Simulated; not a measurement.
# K2OsCl6, a composed functional: a self-consistent calculation at fixed positions

Program: an electronic-structure code (development build), plane waves with its own PAW datasets. The cell is a slab in vacuum. It was generated, and needn't be a real material.

## Input

Lengths are in Å, energies in eV and positions fractional. Keys for the starting density, mixing and convergence are left out.

```yaml
crystal:
  lattice:
    - [6.992711, 0.0, 0.0]
    - [3.859355, 5.996346, 0.0]
    - [0.0, 0.0, 14.643521]
  atoms:
    - { symbol: K, position: [0.484616, 0.479009, 0.300718] }
    - { symbol: K, position: [0.815557, 0.848859, 0.098921] }
    - { symbol: Os, position: [0.154123, 0.161396, 0.20363] }
    - { symbol: Cl, position: [0.991116, 0.468722, 0.293497] }
    - { symbol: Cl, position: [0.47894, 0.998804, 0.302623] }
    - { symbol: Cl, position: [0.308733, 0.859745, 0.104045] }
    - { symbol: Cl, position: [0.850732, 0.325603, 0.102286] }
    - { symbol: Cl, position: [0.327433, 0.304382, 0.109614] }
    - { symbol: Cl, position: [0.014152, 0.984075, 0.29393] }
kpoints:
  mp_grid: { grid: [3, 3, 1], shift: [0.5, 0.5, 0.0] }
magnetization:
  spin_polarized: false
scf:
  occupations: { method: fermi_dirac }
  lower_state_search: "off"
hamiltonian:
  pseudopotentials: { kind: paw }
  xc: { exchange: { rpbe: 0.32, rpw86: 0.68 }, correlation: pbesol }
basis:
  ecutwfc: 420
```

## Result

- Free energy: -21139.2940 eV per cell, -2348.8104 eV per atom (its zero depends on the PAW datasets)
- Energy extrapolated to zero smearing: -21139.1291 eV per cell
- Valence electrons: 76
- k-points at the start of the run: 5
- Spin: not polarised

Electrons near each atom are the smooth valence density's integral over a sphere (radii in Å: K 1.40, Os 1.40, Cl 1.28). The spheres may overlap, only waves up to 11 Å⁻¹ are summed, and the values aren't ionic charges.

| Atom | Electrons |
|---|---|
| K 1 | 7.77 |
| K 2 | 7.78 |
| Os 3 | 14.85 |
| Cl 4 | 6.28 |
| Cl 5 | 6.22 |
| Cl 6 | 6.26 |
| Cl 7 | 6.25 |
| Cl 8 | 6.23 |
| Cl 9 | 6.23 |

Long-wave Fourier components of the smooth valence density, as the integral over the cell of the density times exp(-iG·r), in electrons:

| h k l | d, Å | Re | Im |
|---|---|---|---|
| 0 0 1 | 14.643 | 19.0 | -60.3 |
| 0 0 2 | 7.322 | -26.8 | -18.5 |
| 1 1 0 | 6.198 | -6.25 | -13.0 |
| 0 1 0 | 5.996 | 9.30 | -13.3 |
| 1 0 0 | 5.880 | 7.76 | -12.1 |
| 1 1 1 | 5.707 | -15.6 | 1.83 |
| 1 1 -1 | 5.707 | 8.48 | -8.30 |
| 0 1 1 | 5.549 | -7.57 | -10.2 |
| 0 1 -1 | 5.549 | 17.4 | 4.47 |
| 1 0 1 | 5.457 | -7.40 | -8.48 |
| 1 0 -1 | 5.457 | 16.1 | 4.90 |
| 0 0 3 | 4.881 | -0.01 | 0.85 |
| 1 1 2 | 4.730 | -3.27 | 15.2 |
| 1 1 -2 | 4.730 | 8.02 | 4.37 |

This state isn't known to be the ground state.
